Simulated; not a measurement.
# Ag2K4F8, PBE: a self-consistent calculation at fixed positions

Program: an electronic-structure code (development build), plane waves with its own PAW datasets. The cell is strained, with displaced atoms. It was generated, and needn't be a real material.

## Input

Lengths are in Å, energies in eV and positions fractional. Keys for the starting density, mixing and convergence are left out.

```yaml
crystal:
  lattice:
    - [6.00894, -0.00975, 0.042623]
    - [3.014432, -6.250332, 0.014723]
    - [-0.044374, -0.006713, -6.265747]
  atoms:
    - { symbol: Ag, position: [0.50003, 0.996608, 0.485346] }
    - { symbol: Ag, position: [0.992085, 0.998405, 0.00035] }
    - { symbol: K, position: [0.158147, 0.708104, 0.477197] }
    - { symbol: K, position: [0.348289, 0.283934, 0.970409] }
    - { symbol: K, position: [0.831282, 0.289636, 0.512048] }
    - { symbol: K, position: [0.63961, 0.721813, 0.020579] }
    - { symbol: F, position: [0.671907, 0.675892, 0.435018] }
    - { symbol: F, position: [0.835164, 0.324253, 0.934765] }
    - { symbol: F, position: [0.32635, 0.328268, 0.570822] }
    - { symbol: F, position: [0.147707, 0.694535, 0.066411] }
    - { symbol: F, position: [0.291285, 0.929094, 0.769288] }
    - { symbol: F, position: [0.216557, 0.045195, 0.234162] }
    - { symbol: F, position: [0.737062, 0.054089, 0.248911] }
    - { symbol: F, position: [0.792252, 0.94246, 0.760525] }
kpoints:
  mp_grid: { grid: [4, 3, 3], shift: [0.0, 0.0, 0.0] }
magnetization:
  spin_polarized: false
scf:
  occupations: { method: fermi_dirac }
  lower_state_search: "off"
hamiltonian:
  pseudopotentials: { kind: paw }
  xc: pbe
basis:
  ecutwfc: 420
```

## Result

- Free energy: -27805.2678 eV per cell, -1986.0906 eV per atom (its zero depends on the PAW datasets)
- Energy extrapolated to zero smearing: -27805.1750 eV per cell
- Valence electrons: 130
- k-points at the start of the run: 19
- Spin: not polarised

Electrons near each atom are the smooth valence density's integral over a sphere (radii in Å: Ag 1.40, K 1.40, F 0.96). The spheres may overlap, only waves up to 11 Å⁻¹ are summed, and the values aren't ionic charges.

| Atom | Electrons |
|---|---|
| Ag 1 | 18.06 |
| Ag 2 | 18.39 |
| K 3 | 7.86 |
| K 4 | 7.85 |
| K 5 | 7.86 |
| K 6 | 7.87 |
| F 7 | 6.70 |
| F 8 | 6.68 |
| F 9 | 6.69 |
| F 10 | 6.72 |
| F 11 | 6.68 |
| F 12 | 6.69 |
| F 13 | 6.70 |
| F 14 | 6.69 |

Long-wave Fourier components of the smooth valence density, as its integral over the cell times exp(-iG·r), in electrons:

| h k l | d, Å | Re | Im |
|---|---|---|---|
| 0 0 1 | 6.265 | 1.94 | -1.48 |
| 0 1 0 | 6.245 | 40.8 | 2.11 |
| 1 1 0 | 5.421 | 1.85 | 0.71 |
| 1 0 0 | 5.408 | 0.63 | 1.21 |
| 0 1 1 | 4.428 | 7.26 | -1.89 |
| 0 1 -1 | 4.418 | -0.72 | 2.67 |
| 1 1 -1 | 4.124 | 26.3 | -0.40 |
| 1 0 -1 | 4.122 | 26.3 | -0.18 |
| 1 1 1 | 4.076 | 24.7 | -0.19 |
| 1 0 1 | 4.066 | 28.2 | -0.48 |
| 1 2 0 | 3.428 | 2.13 | 0.29 |
| 1 -1 0 | 3.417 | -0.55 | 0.49 |
| 0 0 2 | 3.133 | 38.7 | 4.15 |
| 0 2 0 | 3.123 | 9.58 | 3.64 |

This state isn't known to be the ground state.
